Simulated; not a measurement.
# P3AsNi4Y2, r2SCAN +U: a self-consistent calculation at fixed positions

Program: an electronic-structure code (development build), plane waves with its own PAW datasets. The cell is a crystal's, with a point defect. It was generated, and needn't be a real material.

## Input

Lengths are in Å, energies in eV and positions fractional. Keys for the starting density, mixing and convergence are left out.

```yaml
crystal:
  lattice:
    - [-1.974003, 5.857971, 4.692552]
    - [3.937824, 0.06578, -0.085816]
    - [2.105564, 2.06497, -4.777481]
  atoms:
    - { symbol: P, position: [0.21752, 0.369702, 0.459822] }
    - { symbol: As, position: [0.663307, 0.351578, 0.889774] }
    - { symbol: P, position: [0.324535, 0.672504, 0.017408] }
    - { symbol: P, position: [0.825055, 0.670716, 0.559308] }
    - { symbol: Ni, position: [0.370511, 0.200676, 0.87083] }
    - { symbol: Ni, position: [0.880245, 0.308181, 0.395313] }
    - { symbol: Ni, position: [0.13682, 0.687518, 0.674532] }
    - { symbol: Ni, position: [0.648028, 0.706122, 0.196421] }
    - { symbol: "Y", position: [0.961753, 0.998469, 0.974875] }
    - { symbol: "Y", position: [0.499653, 0.006299, 0.485753] }
kpoints:
  mp_grid: { grid: [3, 5, 4], shift: [0.5, 0.0, 0.0] }
magnetization:
  spin_polarized: false
scf:
  occupations: { method: cold, width: 0.0787 }
  lower_state_search: "off"
hamiltonian:
  pseudopotentials: { kind: paw }
  xc: r2scan
  hubbard: { projectors: atomic, sites: [{ species: Ni, l: d, u_eff: 2.51 }] }
basis:
  ecutwfc: 500
```

## Result

- Free energy: -38246.3585 eV per cell, -3824.6359 eV per atom (its zero depends on the PAW datasets)
- Energy extrapolated to zero smearing: -38246.3575 eV per cell
- Valence electrons: 124
- k-points at the start of the run: 31
- Spin: not polarised

Electrons near each atom are the smooth valence density's integral over a sphere (radii in Å: P 1.39, As 1.40, Ni 1.38, Y 1.40). The spheres may overlap, only waves up to 11 Å⁻¹ are summed, and the values aren't ionic charges.

| Atom | Electrons |
|---|---|
| P 1 | 4.84 |
| As 2 | 14.61 |
| P 3 | 5.68 |
| P 4 | 5.46 |
| Ni 5 | 18.76 |
| Ni 6 | 18.12 |
| Ni 7 | 18.38 |
| Ni 8 | 18.32 |
| Y 9 | 8.90 |
| Y 10 | 8.97 |

Eigenvalues of the Hubbard occupation matrices (for one spin):

- Ni 5 3d: 0.90 0.91 0.91 0.95 0.96
- Ni 6 3d: 0.91 0.91 0.93 0.94 0.94
- Ni 7 3d: 0.90 0.91 0.92 0.94 0.95
- Ni 8 3d: 0.90 0.91 0.93 0.94 0.95

Long-wave Fourier components of the smooth valence density, as its integral over the cell times exp(-iG·r), in electrons:

| h k l | d, Å | Re | Im |
|---|---|---|---|
| 1 0 0 | 7.247 | -4.90 | 9.97 |
| 0 0 1 | 4.970 | 2.82 | 9.65 |
| 1 0 -1 | 4.709 | -46.6 | -0.88 |
| 1 -1 -1 | 3.687 | 1.15 | -1.41 |
| 1 0 1 | 3.677 | 9.70 | 1.90 |
| 2 0 0 | 3.623 | -4.79 | -3.21 |
| 0 1 0 | 3.575 | -8.53 | -6.67 |
| 0 1 1 | 3.538 | 12.6 | -3.39 |
| 1 -1 0 | 3.402 | -9.30 | -12.8 |
| 2 0 -1 | 3.375 | -7.41 | -1.39 |
| 2 -1 -1 | 3.081 | 14.5 | 3.43 |
| 1 1 0 | 3.040 | -1.07 | -3.96 |
| 1 1 1 | 2.837 | -28.2 | 12.6 |
| 2 -1 0 | 2.746 | -25.3 | 17.0 |

This state isn't known to be the ground state.
